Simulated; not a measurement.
# CuSe, r2SCAN0: a self-consistent calculation at fixed positions

Program: an electronic-structure code (development build), plane waves with its own PAW datasets. The cell is a known structure type with other elements put in, at an estimated volume. It was generated, and needn't be a real material.

## Input

Lengths are in Å, energies in eV and positions fractional. Keys for the starting density, mixing and convergence are left out.

```yaml
crystal:
  lattice:
    - [0.0, 2.679399, 2.679399]
    - [2.679399, 0.0, 2.679399]
    - [2.679399, 2.679399, 0.0]
  atoms:
    - { symbol: Cu, position: [0.0, 0.0, 0.0] }
    - { symbol: Se, position: [0.25, 0.25, 0.25] }
kpoints:
  mp_grid: { grid: [4, 4, 4], shift: [0, 0, 0] }
magnetization:
  spin_polarized: false
scf:
  occupations: { method: fermi_dirac, width: 0.0144 }
hamiltonian:
  pseudopotentials: { kind: paw }
  xc: r2scan0
basis:
  ecutwfc: 500
```

## Result

The hybrid ran on the mesh above. Its free energy and density were then corrected to a 6×6×6 mesh, by adding the change that an r2SCAN run showed between the two meshes.

- Free energy: -12106.5342 eV per cell, -6053.2671 eV per atom (its zero depends on the PAW datasets)
- Valence electrons: 35
- k-points at the start of the run: 8
- Spin: not polarised

Electrons near each atom are the smooth valence density's integral over a sphere (radii in Å: Cu 1.40, Se 1.40). The spheres may overlap, only waves up to 11 Å⁻¹ are summed, and the values aren't ionic charges.

| Atom | Electrons |
|---|---|
| Cu 1 | 18.94 |
| Se 2 | 15.23 |

Long-wave Fourier components of the smooth valence density, as the integral over the cell of the density times exp(-iG·r), in electrons:

| h k l | d, Å | Re | Im |
|---|---|---|---|
| 0 0 1 | 3.094 | 14.8 | -11.1 |
| 0 1 0 | 3.094 | 14.8 | -11.1 |
| 1 0 0 | 3.094 | 14.8 | -11.1 |
| 1 1 1 | 3.094 | 14.8 | 11.1 |
| 0 1 1 | 2.679 | 3.78 | 0.00 |
| 1 0 1 | 2.679 | 3.78 | 0.00 |
| 1 1 0 | 2.679 | 3.78 | 0.00 |
| 0 1 -1 | 1.895 | 18.3 | 0.00 |
| 1 0 -1 | 1.895 | 18.3 | 0.00 |
| 1 1 2 | 1.895 | 18.3 | 0.00 |
| 1 -1 0 | 1.895 | 18.3 | 0.00 |
| 1 2 1 | 1.895 | 18.3 | 0.00 |
| 2 1 1 | 1.895 | 18.3 | 0.00 |
| 0 1 2 | 1.616 | 9.38 | 6.13 |

This state isn't known to be the ground state.
